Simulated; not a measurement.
# Mn2O6Sr2, r2SCAN: a self-consistent calculation at fixed positions

Program: an electronic-structure code (development build), plane waves with its own PAW datasets. The cell is a known structure type with other elements put in, at an estimated volume. It was generated, and needn't be a real material.

## Input

Lengths are in Å, energies in eV and positions fractional. Keys for the starting density, mixing and convergence are left out.

```yaml
crystal:
  lattice:
    - [0.0, 3.75107906, 3.75107906]
    - [3.75107906, 0.0, 3.75107906]
    - [3.75107906, 3.75107906, 0.0]
  atoms:
    - { symbol: Mn, position: [0.0, 0.0, 0.0], spin: 3.0 }
    - { symbol: Mn, position: [0.5, 0.5, 0.5], spin: 3.0 }
    - { symbol: O, position: [0.75, 0.25, 0.25] }
    - { symbol: O, position: [0.25, 0.75, 0.75] }
    - { symbol: O, position: [0.25, 0.75, 0.25] }
    - { symbol: O, position: [0.75, 0.25, 0.75] }
    - { symbol: O, position: [0.25, 0.25, 0.75] }
    - { symbol: O, position: [0.75, 0.75, 0.25] }
    - { symbol: Sr, position: [0.25, 0.25, 0.25] }
    - { symbol: Sr, position: [0.75, 0.75, 0.75] }
kpoints:
  mp_grid: { grid: [4, 4, 4], shift: [0.0, 0.0, 0.0] }
magnetization:
  spin_polarized: true
scf:
  occupations: { method: gaussian, width: 0.0192 }
hamiltonian:
  pseudopotentials: { kind: paw }
  xc: r2scan
basis:
  ecutwfc: 500
```

## Result

- Free energy: -18339.9969 eV per cell, -1833.9997 eV per atom (its zero depends on the PAW datasets)
- Energy extrapolated to zero smearing: -18339.9969 eV per cell
- Valence electrons: 86
- k-points at the start of the run: 36 (the crystal's symmetry wasn't imposed)
- Spin: collinear
- Total spin moment of the cell: about 0.0 μB

Electrons near each atom are the smooth valence density's integral over a sphere (radii in Å: Mn 1.40, O 0.95, Sr 1.40). The spheres may overlap, only waves up to 11 Å⁻¹ are summed, and the values aren't ionic charges. The spin moments are the program's own, from other spheres that don't overlap.

| Atom | Electrons | Spin moment, μB |
|---|---|---|
| Mn 1 | 16.07 | -2.35 |
| Mn 2 | 16.07 | 2.35 |
| O 3 | 5.80 | 0.00 |
| O 4 | 5.80 | 0.00 |
| O 5 | 5.80 | 0.00 |
| O 6 | 5.80 | 0.00 |
| O 7 | 5.80 | 0.00 |
| O 8 | 5.80 | 0.00 |
| Sr 9 | 8.14 | 0.00 |
| Sr 10 | 8.14 | 0.00 |

Long-wave Fourier components of the smooth valence density, as its integral over the cell times exp(-iG·r), in electrons:

| h k l | d, Å | Re | Im |
|---|---|---|---|
| 0 1 1 | 3.751 | 21.1 | 0.00 |
| 1 0 1 | 3.751 | 21.1 | 0.00 |
| 1 1 0 | 3.751 | 21.1 | 0.00 |
| 1 -1 0 | 2.652 | 18.3 | 0.00 |
| 0 1 -1 | 2.652 | 18.3 | 0.00 |
| 1 0 -1 | 2.652 | 18.3 | 0.00 |
| 1 2 1 | 2.652 | 18.3 | 0.00 |
| 2 1 1 | 2.652 | 18.3 | 0.00 |
| 1 1 2 | 2.652 | 18.3 | 0.00 |
| 0 2 0 | 2.166 | -9.86 | 0.00 |
| 2 0 0 | 2.166 | -9.86 | 0.00 |
| 0 0 2 | 2.166 | -9.86 | 0.00 |
| 2 2 2 | 2.166 | -9.86 | 0.00 |
| 0 2 2 | 1.875 | 34.3 | 0.00 |

This state isn't known to be the ground state.
